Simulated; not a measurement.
# Pd4Lu4Sb2, r2SCAN: a self-consistent calculation at fixed positions

Program: an electronic-structure code (development build), plane waves with its own PAW datasets. The cell is a known structure type with other elements put in, at an estimated volume. It was generated, and needn't be a real material.

## Input

Lengths are in Å, energies in eV and positions fractional. Keys for the starting density, mixing and convergence are left out.

```yaml
crystal:
  lattice:
    - [7.553887, 0.0, 0.0]
    - [0.0, 7.553887, 0.0]
    - [0.0, 0.0, 3.495526]
  atoms:
    - { symbol: Pd, position: [0.3717, 0.8717, 0.0] }
    - { symbol: Pd, position: [0.1283, 0.3717, 0.0] }
    - { symbol: Pd, position: [0.6283, 0.1283, 0.0] }
    - { symbol: Pd, position: [0.8717, 0.6283, 0.0] }
    - { symbol: Lu, position: [0.1684, 0.6684, 0.5] }
    - { symbol: Lu, position: [0.3316, 0.1684, 0.5] }
    - { symbol: Lu, position: [0.8316, 0.3316, 0.5] }
    - { symbol: Lu, position: [0.6684, 0.8316, 0.5] }
    - { symbol: Sb, position: [0.0, 0.0, 0.0] }
    - { symbol: Sb, position: [0.5, 0.5, 0.0] }
kpoints:
  mp_grid: { grid: [3, 3, 5], shift: [0.5, 0.5, 0.0] }
magnetization:
  spin_polarized: false
scf:
  occupations: { method: fermi_dirac }
  lower_state_search: "off"
hamiltonian:
  pseudopotentials: { kind: paw }
  xc: r2scan
basis:
  ecutwfc: 500
```

## Result

- Free energy: -99925.7428 eV per cell, -9992.5743 eV per atom (its zero depends on the PAW datasets)
- Energy extrapolated to zero smearing: -99925.6622 eV per cell
- Valence electrons: 202
- k-points at the start of the run: 9
- Spin: not polarised

Electrons near each atom are the smooth valence density's integral over a sphere (radii in Å: Pd 1.40, Lu 1.40, Sb 1.40). The spheres may overlap, only waves up to 11 Å⁻¹ are summed, and the values aren't ionic charges.

| Atom | Electrons |
|---|---|
| Pd 1 | 17.53 |
| Pd 2 | 17.53 |
| Pd 3 | 17.53 |
| Pd 4 | 17.53 |
| Lu 5 | 22.95 |
| Lu 6 | 22.95 |
| Lu 7 | 22.95 |
| Lu 8 | 22.95 |
| Sb 9 | 13.16 |
| Sb 10 | 13.16 |

Long-wave Fourier components of the smooth valence density, as its integral over the cell times exp(-iG·r), in electrons:

| h k l | d, Å | Re | Im |
|---|---|---|---|
| 1 1 0 | 5.341 | -26.1 | 0.00 |
| 1 -1 0 | 5.341 | -26.1 | 0.00 |
| 0 2 0 | 3.777 | -21.2 | 0.00 |
| 2 0 0 | 3.777 | -21.2 | 0.00 |
| 0 0 1 | 3.495 | -2.40 | 0.00 |
| 1 2 0 | 3.378 | -17.8 | 0.00 |
| 1 -2 0 | 3.378 | 17.8 | 0.00 |
| 2 1 0 | 3.378 | 17.8 | 0.00 |
| 2 -1 0 | 3.378 | -17.8 | 0.00 |
| 1 1 1 | 2.925 | 11.7 | 0.00 |
| 1 1 -1 | 2.925 | 11.7 | 0.00 |
| 1 -1 1 | 2.925 | 11.7 | 0.00 |
| 1 -1 -1 | 2.925 | 11.7 | 0.00 |
| 2 2 0 | 2.671 | 33.4 | 0.00 |

This state isn't known to be the ground state.
